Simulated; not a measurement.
# N2Zn2Li2, PBE: a self-consistent calculation at fixed positions

Program: an electronic-structure code (development build), plane waves with its own PAW datasets. The cell is strained, with displaced atoms. It was generated, and needn't be a real material.

## Input

Lengths are in Å, energies in eV and positions fractional. Keys for the starting density, mixing and convergence are left out.

```yaml
crystal:
  lattice:
    - [-2.406372, 5.048531, 2.603413]
    - [2.465896, 0.045178, 2.572582]
    - [2.400456, 2.465999, 0.110617]
  atoms:
    - { symbol: "N", position: [0.031596, 0.059361, 0.93896] }
    - { symbol: "N", position: [0.509031, 0.51196, 0.018507] }
    - { symbol: Zn, position: [0.356245, 0.078204, 0.775207] }
    - { symbol: Zn, position: [0.893207, 0.679102, 0.666582] }
    - { symbol: Li, position: [0.129826, 0.299936, 0.2745] }
    - { symbol: Li, position: [0.626706, 0.93936, 0.21965] }
kpoints:
  mp_grid: { grid: [3, 6, 6], shift: [0.0, 0.0, 0.0] }
magnetization:
  spin_polarized: false
scf:
  occupations: { method: fermi_dirac, width: 0.0497 }
  lower_state_search: "off"
hamiltonian:
  pseudopotentials: { kind: paw }
  xc: pbe
basis:
  ecutwfc: 420
```

## Result

- Free energy: -7816.1934 eV per cell, -1302.6989 eV per atom (its zero depends on the PAW datasets)
- Energy extrapolated to zero smearing: -7816.1932 eV per cell
- Valence electrons: 40
- k-points at the start of the run: 56
- Spin: not polarised

Electrons near each atom are the smooth valence density's integral over a sphere (radii in Å: N 1.02, Zn 1.40, Li 1.40). The spheres may overlap, only waves up to 11 Å⁻¹ are summed, and the values aren't ionic charges.

| Atom | Electrons |
|---|---|
| N 1 | 4.90 |
| N 2 | 4.76 |
| Zn 3 | 11.87 |
| Zn 4 | 11.56 |
| Li 5 | 4.03 |
| Li 6 | 3.50 |

Long-wave Fourier components of the smooth valence density, as the integral over the cell of the density times exp(-iG·r), in electrons:

| h k l | d, Å | Re | Im |
|---|---|---|---|
| 1 0 0 | 5.760 | 1.58 | -2.43 |
| 0 1 0 | 3.020 | 4.75 | 1.50 |
| 0 1 1 | 2.963 | -0.25 | -0.29 |
| 1 0 1 | 2.927 | -2.57 | -1.35 |
| 1 1 1 | 2.926 | 9.20 | -14.2 |
| 2 0 0 | 2.880 | 6.29 | 10.6 |
| 1 -1 0 | 2.860 | 7.26 | -12.1 |
| 0 0 1 | 2.759 | 3.49 | 12.2 |
| 1 1 0 | 2.521 | -11.6 | -1.73 |
| 2 0 1 | 2.481 | -12.4 | -3.37 |
| 1 -1 -1 | 2.417 | -12.3 | 2.31 |
| 2 1 1 | 2.357 | -2.37 | -2.11 |
| 2 -1 0 | 2.264 | 1.85 | -0.17 |
| 1 0 -1 | 2.202 | -5.78 | -4.60 |

This state isn't known to be the ground state.
